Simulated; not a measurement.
# SiSrPd3, r2SCAN with spin-orbit coupling: a self-consistent calculation at fixed positions

Program: an electronic-structure code (development build), plane waves with its own PAW datasets. The cell is a known structure type with other elements put in, at an estimated volume. It was generated, and needn't be a real material.

## Input

Lengths are in Å, energies in eV and positions fractional. Keys for the starting density, mixing and convergence are left out.

```yaml
crystal:
  lattice:
    - [4.363112, 0.0, 0.0]
    - [0.0, 4.363112, 0.0]
    - [0.0, 0.0, 4.363112]
  atoms:
    - { symbol: Si, position: [0.5, 0.5, 0.5] }
    - { symbol: Sr, position: [0.0, 0.0, 0.0] }
    - { symbol: Pd, position: [0.0, 0.5, 0.5], spin: 1, spin_axis: [0.0, 0.0, 1.0] }
    - { symbol: Pd, position: [0.5, 0.0, 0.5], spin: 1, spin_axis: [0.0, 0.0, 1.0] }
    - { symbol: Pd, position: [0.5, 0.5, 0.0], spin: 1, spin_axis: [0.0, 0.0, 1.0] }
kpoints:
  mp_grid: { grid: [4, 4, 4], shift: [0.5, 0.5, 0.5] }
magnetization:
  noncollinear: true
  spin_orbit: true
scf:
  occupations: { method: fermi_dirac, width: 0.1002 }
hamiltonian:
  pseudopotentials: { kind: paw_fr }
  xc: r2scan
basis:
  ecutwfc: 500
```

## Result

- Free energy: -25126.7269 eV per cell, -5025.3454 eV per atom (its zero depends on the PAW datasets)
- Energy extrapolated to zero smearing: -25126.6733 eV per cell
- Valence electrons: 68
- k-points at the start of the run: 6
- Spin: spinor wavefunctions, with every site's spin moment under 0.01 μB

Electrons near each atom are the smooth valence density's integral over a sphere (radii in Å: Si 1.40, Sr 1.40, Pd 1.40). The spheres may overlap, only waves up to 11 Å⁻¹ are summed, and the values aren't ionic charges.

| Atom | Electrons |
|---|---|
| Si 1 | 5.22 |
| Sr 2 | 8.16 |
| Pd 3 | 17.71 |
| Pd 4 | 17.71 |
| Pd 5 | 17.71 |

Long-wave Fourier components of the smooth valence density, as its integral over the cell times exp(-iG·r), in electrons:

| h k l | d, Å | Re | Im |
|---|---|---|---|
| 0 0 1 | 4.363 | -10.2 | 0.00 |
| 0 1 0 | 4.363 | -10.2 | 0.00 |
| 1 0 0 | 4.363 | -10.2 | 0.00 |
| 0 1 1 | 3.085 | -6.00 | 0.00 |
| 0 1 -1 | 3.085 | -6.00 | 0.00 |
| 1 0 1 | 3.085 | -6.00 | 0.00 |
| 1 0 -1 | 3.085 | -6.00 | 0.00 |
| 1 1 0 | 3.085 | -6.00 | 0.00 |
| 1 -1 0 | 3.085 | -6.00 | 0.00 |
| 1 1 1 | 2.519 | 32.9 | 0.00 |
| 1 1 -1 | 2.519 | 32.9 | 0.00 |
| 1 -1 1 | 2.519 | 32.9 | 0.00 |
| 1 -1 -1 | 2.519 | 32.9 | 0.00 |
| 0 0 2 | 2.182 | 28.1 | 0.00 |

This state isn't known to be the ground state.
